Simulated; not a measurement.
# Ir3Pr3Sn3, PBE: a self-consistent calculation at fixed positions

Program: an electronic-structure code (development build), plane waves with its own PAW datasets. The cell is a known structure type with other elements put in, then strained and with its atoms displaced. It was generated, and needn't be a real material.

## Input

Lengths are in Å, energies in eV and positions fractional. Keys for the starting density, mixing and convergence are left out.

```yaml
crystal:
  lattice:
    - [7.84266, -0.010896, -0.155986]
    - [-3.930767, 7.218889, 0.136691]
    - [-0.078014, 0.033898, 3.979049]
  atoms:
    - { symbol: Ir, position: [0.99825, 0.997015, 0.504912] }
    - { symbol: Pr, position: [0.607324, 0.006041, 0.513366] }
    - { symbol: Pr, position: [0.394373, 0.396947, 0.509124] }
    - { symbol: Pr, position: [0.000513, 0.596958, 0.486534] }
    - { symbol: Sn, position: [0.262364, 0.005089, 0.016042] }
    - { symbol: Sn, position: [0.735768, 0.732364, 0.995599] }
    - { symbol: Sn, position: [0.997307, 0.263227, 0.000226] }
    - { symbol: Ir, position: [0.326221, 0.665854, 0.989309] }
    - { symbol: Ir, position: [0.673239, 0.338019, 0.00567] }
kpoints:
  mp_grid: { grid: [3, 3, 5], shift: [0.5, 0.0, 0.5] }
magnetization:
  spin_polarized: true
scf:
  occupations: { method: fermi_dirac }
hamiltonian:
  pseudopotentials: { kind: paw }
  xc: pbe
basis:
  ecutwfc: 420
```

## Result

- Free energy: -74688.1994 eV per cell, -8298.6888 eV per atom (its zero depends on the PAW datasets)
- Energy extrapolated to zero smearing: -74687.8702 eV per cell
- Valence electrons: 132
- k-points at the start of the run: 23
- Spin: collinear
- Total spin moment of the cell: about 6.0 μB

Electrons near each atom are the smooth valence density's integral over a sphere (radii in Å: Ir 1.40, Pr 1.40, Sn 1.40). The spheres may overlap, only waves up to 11 Å⁻¹ are summed, and the values aren't ionic charges. The spin moments are the program's own, from other spheres that don't overlap.

| Atom | Electrons | Spin moment, μB |
|---|---|---|
| Ir 1 | 15.81 | -0.04 |
| Pr 2 | 10.40 | 2.04 |
| Pr 3 | 10.40 | 2.03 |
| Pr 4 | 10.42 | 1.96 |
| Sn 5 | 12.23 | -0.01 |
| Sn 6 | 12.22 | 0.00 |
| Sn 7 | 12.25 | 0.00 |
| Ir 8 | 15.78 | -0.16 |
| Ir 9 | 15.80 | -0.17 |

Long-wave Fourier components of the smooth valence density, as its integral over the cell times exp(-iG·r), in electrons:

| h k l | d, Å | Re | Im |
|---|---|---|---|
| 0 1 0 | 7.213 | 2.82 | -0.70 |
| 1 -1 0 | 6.894 | 3.11 | -0.22 |
| 1 0 0 | 6.881 | 5.32 | 0.39 |
| 1 -2 0 | 4.103 | 16.4 | -5.07 |
| 1 1 0 | 4.095 | 15.8 | -4.63 |
| 0 0 1 | 3.976 | 19.2 | 0.49 |
| 2 -1 0 | 3.919 | 15.1 | 4.80 |
| 0 2 0 | 3.606 | 3.01 | -0.78 |
| 1 -1 -1 | 3.510 | -8.72 | -1.42 |
| 0 1 1 | 3.507 | -12.4 | 0.02 |
| 1 0 -1 | 3.483 | -10.2 | 1.12 |
| 0 1 -1 | 3.458 | -10.8 | 0.11 |
| 2 -2 0 | 3.447 | 3.13 | -1.72 |
| 2 0 0 | 3.440 | -0.76 | 0.24 |

This state isn't known to be the ground state. An open f shell has many self-consistent states, and a run often ends in a higher one.
